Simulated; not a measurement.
# Cl8Pa2, PBE: a self-consistent calculation at fixed positions

Program: an electronic-structure code (development build), plane waves with its own PAW datasets. The cell matches entry 4031206 of the Crystallography Open Database, at 1.014 times its volume per atom.

## Input

Lengths are in Å, energies in eV and positions fractional. Keys for the starting density, mixing and convergence are left out.

```yaml
crystal:
  lattice:
    - [-4.207555, 4.207555, 3.757517]
    - [4.207555, -4.207555, 3.757517]
    - [4.207555, 4.207555, -3.757517]
  atoms:
    - { symbol: Cl, position: [0.352, 0.795, 0.557] }
    - { symbol: Cl, position: [0.795, 0.738, 0.443] }
    - { symbol: Cl, position: [0.738, 0.795, 0.943] }
    - { symbol: Cl, position: [0.795, 0.352, 0.057] }
    - { symbol: Cl, position: [0.648, 0.205, 0.443] }
    - { symbol: Cl, position: [0.205, 0.648, 0.943] }
    - { symbol: Cl, position: [0.262, 0.205, 0.057] }
    - { symbol: Cl, position: [0.205, 0.262, 0.557] }
    - { symbol: Pa, position: [0.125, 0.875, 0.25] }
    - { symbol: Pa, position: [0.875, 0.125, 0.75] }
kpoints:
  mp_grid: { grid: [3, 3, 3], shift: [0.0, 0.0, 0.0] }
magnetization:
  spin_polarized: false
scf:
  occupations: { method: fermi_dirac }
  lower_state_search: "off"
hamiltonian:
  pseudopotentials: { kind: paw }
  xc: pbe
basis:
  ecutwfc: 420
```

## Result

- Free energy: -35950.1886 eV per cell, -3595.0189 eV per atom (its zero depends on the PAW datasets)
- Energy extrapolated to zero smearing: -35949.9004 eV per cell
- Valence electrons: 82
- k-points at the start of the run: 6
- Spin: not polarised

Electrons near each atom are the smooth valence density's integral over a sphere (radii in Å: Cl 1.28, Pa 1.40). The spheres may overlap, only waves up to 11 Å⁻¹ are summed, and the values aren't ionic charges.

| Atom | Electrons |
|---|---|
| Cl 1 | 6.24 |
| Cl 2 | 6.24 |
| Cl 3 | 6.24 |
| Cl 4 | 6.24 |
| Cl 5 | 6.24 |
| Cl 6 | 6.24 |
| Cl 7 | 6.24 |
| Cl 8 | 6.24 |
| Pa 9 | 9.62 |
| Pa 10 | 9.62 |

Long-wave Fourier components of the smooth valence density, as its integral over the cell times exp(-iG·r), in electrons:

| h k l | d, Å | Re | Im |
|---|---|---|---|
| 0 1 0 | 5.605 | 11.7 | 0.00 |
| 0 1 -1 | 5.605 | -11.7 | 0.00 |
| 1 0 0 | 5.605 | 11.7 | 0.00 |
| 1 0 -1 | 5.605 | 11.7 | 0.00 |
| 1 -1 1 | 4.208 | -19.2 | 0.00 |
| 1 -1 -1 | 4.208 | 19.2 | 0.00 |
| 2 -1 -1 | 3.365 | -0.92 | 0.00 |
| 0 1 1 | 3.365 | -0.92 | 0.00 |
| 0 1 -2 | 3.365 | 0.92 | 0.00 |
| 1 0 1 | 3.365 | 0.92 | 0.00 |
| 1 0 -2 | 3.365 | 0.92 | 0.00 |
| 1 -2 0 | 3.365 | 0.92 | 0.00 |
| 1 -2 1 | 3.365 | 0.92 | 0.00 |
| 2 -1 0 | 3.365 | 0.92 | 0.00 |

This state isn't known to be the ground state.
